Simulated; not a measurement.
# NAs2O2H5, r2SCAN with spin-orbit coupling: a self-consistent calculation at fixed positions

Program: an electronic-structure code (development build), plane waves with its own PAW datasets. The cell is a known structure type with other elements put in, at an estimated volume, with no exact symmetry. It was generated, and needn't be a real material.

## Input

Lengths are in Å, energies in eV and positions fractional. Keys for the starting density, mixing and convergence are left out.

```yaml
crystal:
  lattice:
    - [0.747453, 3.368937, 2.803027]
    - [2.489408, -3.547677, 2.803027]
    - [3.298382, 3.547677, -2.803027]
  atoms:
    - { symbol: "N", position: [0.46058, 0.03012, 0.93218] }
    - { symbol: As, position: [0.8936, 0.763, 0.4234] }
    - { symbol: As, position: [0.626, 0.7185, 0.6915] }
    - { symbol: O, position: [0.9151, 0.542, 0.1589] }
    - { symbol: O, position: [0.0706, 0.0166, 0.4888] }
    - { symbol: H, position: [0.4185, 0.5573, 0.6028] }
    - { symbol: H, position: [0.7614, 0.6112, 0.7954] }
    - { symbol: H, position: [0.3153, 0.9934, 0.1269] }
    - { symbol: H, position: [0.2916, 0.1134, 0.845] }
    - { symbol: H, position: [0.6601, 0.1995, 0.9914] }
kpoints:
  mp_grid: { grid: [4, 4, 4], shift: [0.5, 0.0, 0.0] }
magnetization:
  noncollinear: true
  spin_orbit: true
scf:
  occupations: { method: fermi_dirac, width: 0.0747 }
hamiltonian:
  pseudopotentials: { kind: paw_fr }
  xc: r2scan
basis:
  ecutwfc: 500
```

## Result

- Free energy: -11305.5259 eV per cell, -1130.5526 eV per atom (its zero depends on the PAW datasets)
- Energy extrapolated to zero smearing: -11305.5176 eV per cell
- Valence electrons: 52
- k-points at the start of the run: 32
- Spin: spinor wavefunctions, with every site's spin moment under 0.01 μB

Electrons near each atom are the smooth valence density's integral over a sphere (radii in Å: N 1.02, As 1.40, O 0.95, H 0.66). The spheres may overlap, only waves up to 11 Å⁻¹ are summed, and the values aren't ionic charges.

| Atom | Electrons |
|---|---|
| N 1 | 5.38 |
| As 2 | 19.70 |
| As 3 | 17.29 |
| O 4 | 6.23 |
| O 5 | 6.23 |
| H 6 | 0.97 |
| H 7 | 0.98 |
| H 8 | 0.67 |
| H 9 | 0.66 |
| H 10 | 0.66 |

Long-wave Fourier components of the smooth valence density, as its integral over the cell times exp(-iG·r), in electrons:

| h k l | d, Å | Re | Im |
|---|---|---|---|
| 0 0 1 | 4.913 | -13.1 | 4.11 |
| 0 1 0 | 4.675 | 2.90 | 24.1 |
| 0 1 -1 | 4.424 | 1.25 | -17.2 |
| 1 0 0 | 4.288 | 4.83 | 15.1 |
| 1 0 1 | 3.717 | -12.9 | -23.4 |
| 1 -1 1 | 3.457 | -31.5 | 9.02 |
| 1 1 0 | 3.186 | -16.1 | -5.01 |
| 1 -1 0 | 3.135 | 13.9 | -9.34 |
| 1 0 -1 | 2.896 | -7.04 | 9.67 |
| 0 1 1 | 2.849 | -6.43 | -10.7 |
| 1 1 -1 | 2.803 | -13.1 | -2.01 |
| 0 1 -2 | 2.679 | 9.29 | -11.7 |
| 1 -1 2 | 2.595 | 8.41 | -6.81 |
| 0 2 -1 | 2.563 | 7.13 | 4.07 |

This state isn't known to be the ground state.
